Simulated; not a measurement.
# GaNb4S8, PBE: a self-consistent calculation at fixed positions

Program: an electronic-structure code (development build), plane waves with its own PAW datasets. The cell is a slab in vacuum. It was generated, and needn't be a real material.

## Input

Lengths are in Å, energies in eV and positions fractional. Keys for the starting density, mixing and convergence are left out.

```yaml
crystal:
  lattice:
    - [7.0983, 0.0, 0.0]
    - [3.745447, -6.179166, 0.0]
    - [0.0, 0.0, 18.74298054]
  atoms:
    - { symbol: Ga, position: [0.077272, 0.096154, 0.43795896] }
    - { symbol: Nb, position: [0.900439, 0.902029, 0.61752337] }
    - { symbol: Nb, position: [0.467632, 0.95368, 0.61982642] }
    - { symbol: Nb, position: [0.879951, 0.51471, 0.6053241] }
    - { symbol: Nb, position: [0.75602, 0.738276, 0.48292153] }
    - { symbol: S, position: [0.573536, 0.605379, 0.55147388] }
    - { symbol: S, position: [0.098151, 0.62894, 0.55490876] }
    - { symbol: S, position: [0.576849, 0.156249, 0.55264291] }
    - { symbol: S, position: [0.426695, 0.415822, 0.40808795] }
    - { symbol: S, position: [0.907616, 0.924767, 0.38017359] }
    - { symbol: S, position: [0.433323, 0.934672, 0.38968111] }
    - { symbol: S, position: [0.898857, 0.439757, 0.38565772] }
    - { symbol: S, position: [0.048418, 0.095752, 0.54903738] }
kpoints:
  mp_grid: { grid: [3, 3, 1], shift: [0.5, 0.5, 0.0] }
magnetization:
  spin_polarized: false
scf:
  occupations: { method: fermi_dirac }
hamiltonian:
  pseudopotentials: { kind: paw }
  xc: pbe
basis:
  ecutwfc: 420
efield:
  axis: 3
  dipole_correction: true
  amplitude: 0.104
```

## Result

- Free energy: -29205.1215 eV per cell, -2246.5478 eV per atom (its zero depends on the PAW datasets)
- Energy extrapolated to zero smearing: -29204.8442 eV per cell
- Valence electrons: 113
- k-points at the start of the run: 5
- Spin: not polarised

Electrons near each atom are the smooth valence density's integral over a sphere (radii in Å: Ga 1.40, Nb 1.40, S 1.32). The spheres may overlap, only waves up to 11 Å⁻¹ are summed, and the values aren't ionic charges.

| Atom | Electrons |
|---|---|
| Ga 1 | 12.37 |
| Nb 2 | 11.69 |
| Nb 3 | 11.24 |
| Nb 4 | 11.69 |
| Nb 5 | 11.29 |
| S 6 | 5.65 |
| S 7 | 5.81 |
| S 8 | 5.37 |
| S 9 | 4.75 |
| S 10 | 5.03 |
| S 11 | 5.10 |
| S 12 | 5.12 |
| S 13 | 5.51 |

Long-wave Fourier components of the smooth valence density, as the integral over the cell of the density times exp(-iG·r), in electrons:

| h k l | d, Å | Re | Im |
|---|---|---|---|
| 0 0 1 | 18.743 | -93.6 | 11.3 |
| 0 0 2 | 9.371 | 47.2 | -16.1 |
| 0 0 3 | 6.248 | 0.83 | 12.5 |
| 1 1 0 | 6.239 | -17.1 | -10.1 |
| 0 1 0 | 6.179 | 16.7 | 14.4 |
| 1 0 0 | 6.070 | 15.7 | 18.7 |
| 1 1 1 | 5.920 | 9.69 | 0.75 |
| 1 1 -1 | 5.920 | 17.3 | 17.8 |
| 0 1 1 | 5.869 | -20.8 | -9.67 |
| 0 1 -1 | 5.869 | -4.58 | -13.5 |
| 1 0 1 | 5.775 | -20.5 | -16.0 |
| 1 0 -1 | 5.775 | -6.33 | -14.7 |
| 1 1 2 | 5.193 | 1.50 | 5.19 |
| 1 1 -2 | 5.193 | -11.8 | -19.1 |

This state isn't known to be the ground state.
